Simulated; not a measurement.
# Bi2TeAlSe, PBE: a self-consistent calculation at fixed positions

Program: an electronic-structure code (development build), plane waves with its own PAW datasets. The cell is a crystal's, with a point defect. It was generated, and needn't be a real material.

## Input

Lengths are in Å, energies in eV and positions fractional. Keys for the starting density, mixing and convergence are left out.

```yaml
crystal:
  lattice:
    - [4.095409, -0.096929, -0.09725]
    - [-2.131647, 3.614902, 0.064558]
    - [-2.302795, 1.280243, 9.366086]
  atoms:
    - { symbol: Bi, position: [0.126844, 0.910177, 0.363582] }
    - { symbol: Bi, position: [0.014759, 0.10036, 0.67184] }
    - { symbol: Te, position: [0.713794, 0.287745, 0.128923] }
    - { symbol: Al, position: [0.26288, 0.706384, 0.847382] }
    - { symbol: Se, position: [0.551242, 0.636249, 0.519221] }
kpoints:
  mp_grid: { grid: [5, 5, 2], shift: [0.5, 0.0, 0.5] }
magnetization:
  spin_polarized: false
scf:
  occupations: { method: fermi_dirac }
  lower_state_search: "off"
hamiltonian:
  pseudopotentials: { kind: paw }
  xc: pbe
basis:
  ecutwfc: 420
```

## Result

- Free energy: -37775.9530 eV per cell, -7555.1906 eV per atom (its zero depends on the PAW datasets)
- Energy extrapolated to zero smearing: -37775.9120 eV per cell
- Valence electrons: 65
- k-points at the start of the run: 25
- Spin: not polarised

Electrons near each atom are the smooth valence density's integral over a sphere (radii in Å: Bi 1.40, Te 1.40, Al 1.40, Se 1.40). The spheres may overlap, only waves up to 11 Å⁻¹ are summed, and the values aren't ionic charges.

| Atom | Electrons |
|---|---|
| Bi 1 | 12.88 |
| Bi 2 | 13.18 |
| Te 3 | 13.98 |
| Al 4 | 1.87 |
| Se 5 | 15.45 |

Long-wave Fourier components of the smooth valence density, as its integral over the cell times exp(-iG·r), in electrons:

| h k l | d, Å | Re | Im |
|---|---|---|---|
| 0 0 1 | 9.304 | -18.9 | -5.23 |
| 0 0 2 | 4.652 | 4.03 | -12.7 |
| 1 -1 -1 | 3.611 | -6.83 | -18.8 |
| 0 1 0 | 3.531 | 4.66 | -1.08 |
| 1 -1 0 | 3.466 | 9.76 | -2.66 |
| 0 1 1 | 3.459 | -3.27 | -14.7 |
| 1 0 0 | 3.434 | 1.69 | 5.89 |
| 1 0 -1 | 3.403 | -2.25 | 3.96 |
| 1 -1 -2 | 3.276 | -2.73 | 2.83 |
| 0 1 -1 | 3.164 | -1.44 | -16.6 |
| 0 0 3 | 3.101 | -3.24 | -7.54 |
| 1 0 1 | 3.067 | 4.47 | 9.91 |
| 0 1 2 | 3.014 | -26.9 | 15.4 |
| 1 0 -2 | 3.002 | -30.4 | 0.86 |

This state isn't known to be the ground state.
